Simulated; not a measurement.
# Sc10Pb6, PBE: a self-consistent calculation at fixed positions

Program: an electronic-structure code (development build), plane waves with its own PAW datasets. The cell is a slab in vacuum. It was generated, and needn't be a real material.

## Input

Lengths are in Å, energies in eV and positions fractional. Keys for the starting density, mixing and convergence are left out.

```yaml
crystal:
  lattice:
    - [8.361038, 0.0, 0.0]
    - [0.129885, 6.221351, 0.0]
    - [0.0, 0.0, 18.428456]
  atoms:
    - { symbol: Sc, position: [0.243284, 0.991718, 0.34572] }
    - { symbol: Sc, position: [0.234744, 0.488591, 0.063605] }
    - { symbol: Sc, position: [0.256745, 0.980177, 0.074935] }
    - { symbol: Sc, position: [0.238827, 0.569072, 0.32558] }
    - { symbol: Pb, position: [0.956659, 0.302705, 0.032246] }
    - { symbol: Pb, position: [0.581206, 0.715186, 0.041503] }
    - { symbol: Pb, position: [0.348938, 0.32788, 0.198058] }
    - { symbol: Pb, position: [0.542112, 0.744444, 0.35817] }
    - { symbol: Pb, position: [0.928913, 0.253602, 0.361204] }
    - { symbol: Pb, position: [0.178594, 0.798382, 0.220277] }
    - { symbol: Sc, position: [0.592016, 0.354635, 0.298645] }
    - { symbol: Sc, position: [0.850183, 0.844789, 0.303631] }
    - { symbol: Sc, position: [0.999358, 0.299912, 0.172023] }
    - { symbol: Sc, position: [0.860311, 0.801424, 0.094617] }
    - { symbol: Sc, position: [0.59685, 0.238607, 0.071718] }
    - { symbol: Sc, position: [0.463115, 0.758953, 0.178373] }
kpoints:
  mp_grid: { grid: [2, 3, 1], shift: [0.5, 0.5, 0.0] }
magnetization:
  spin_polarized: false
scf:
  occupations: { method: fermi_dirac }
  lower_state_search: "off"
hamiltonian:
  pseudopotentials: { kind: paw }
  xc: pbe
basis:
  ecutwfc: 420
```

## Result

- Free energy: -92790.5646 eV per cell, -5799.4103 eV per atom (its zero depends on the PAW datasets)
- Energy extrapolated to zero smearing: -92790.2519 eV per cell
- Valence electrons: 194
- k-points at the start of the run: 3
- Spin: not polarised

Electrons near each atom are the smooth valence density's integral over a sphere (radii in Å: Sc 1.40, Pb 1.40). The spheres may overlap, only waves up to 11 Å⁻¹ are summed, and the values aren't ionic charges.

| Atom | Electrons |
|---|---|
| Sc 1 | 9.58 |
| Sc 2 | 9.61 |
| Sc 3 | 9.50 |
| Sc 4 | 9.79 |
| Pb 5 | 12.26 |
| Pb 6 | 12.29 |
| Pb 7 | 12.35 |
| Pb 8 | 12.28 |
| Pb 9 | 12.10 |
| Pb 10 | 12.50 |
| Sc 11 | 9.47 |
| Sc 12 | 9.36 |
| Sc 13 | 9.47 |
| Sc 14 | 9.40 |
| Sc 15 | 9.33 |
| Sc 16 | 9.72 |

Long-wave Fourier components of the smooth valence density, as its integral over the cell times exp(-iG·r), in electrons:

| h k l | d, Å | Re | Im |
|---|---|---|---|
| 0 0 1 | 18.428 | 46.3 | -132 |
| 0 0 2 | 9.214 | -19.0 | -18.2 |
| 1 0 0 | 8.359 | -3.94 | -18.5 |
| 1 0 1 | 7.613 | -20.5 | 0.57 |
| 1 0 -1 | 7.613 | 18.8 | -7.33 |
| 0 1 0 | 6.221 | -7.67 | 6.53 |
| 1 0 2 | 6.191 | -7.53 | 20.1 |
| 1 0 -2 | 6.191 | 13.0 | 16.6 |
| 0 0 3 | 6.143 | 42.7 | -33.0 |
| 0 1 1 | 5.894 | 1.23 | -0.38 |
| 0 1 -1 | 5.894 | -14.6 | -7.64 |
| 0 1 2 | 5.156 | -4.20 | -4.38 |
| 0 1 -2 | 5.156 | 2.92 | -11.7 |
| 1 1 0 | 5.042 | 11.4 | -22.6 |

This state isn't known to be the ground state.
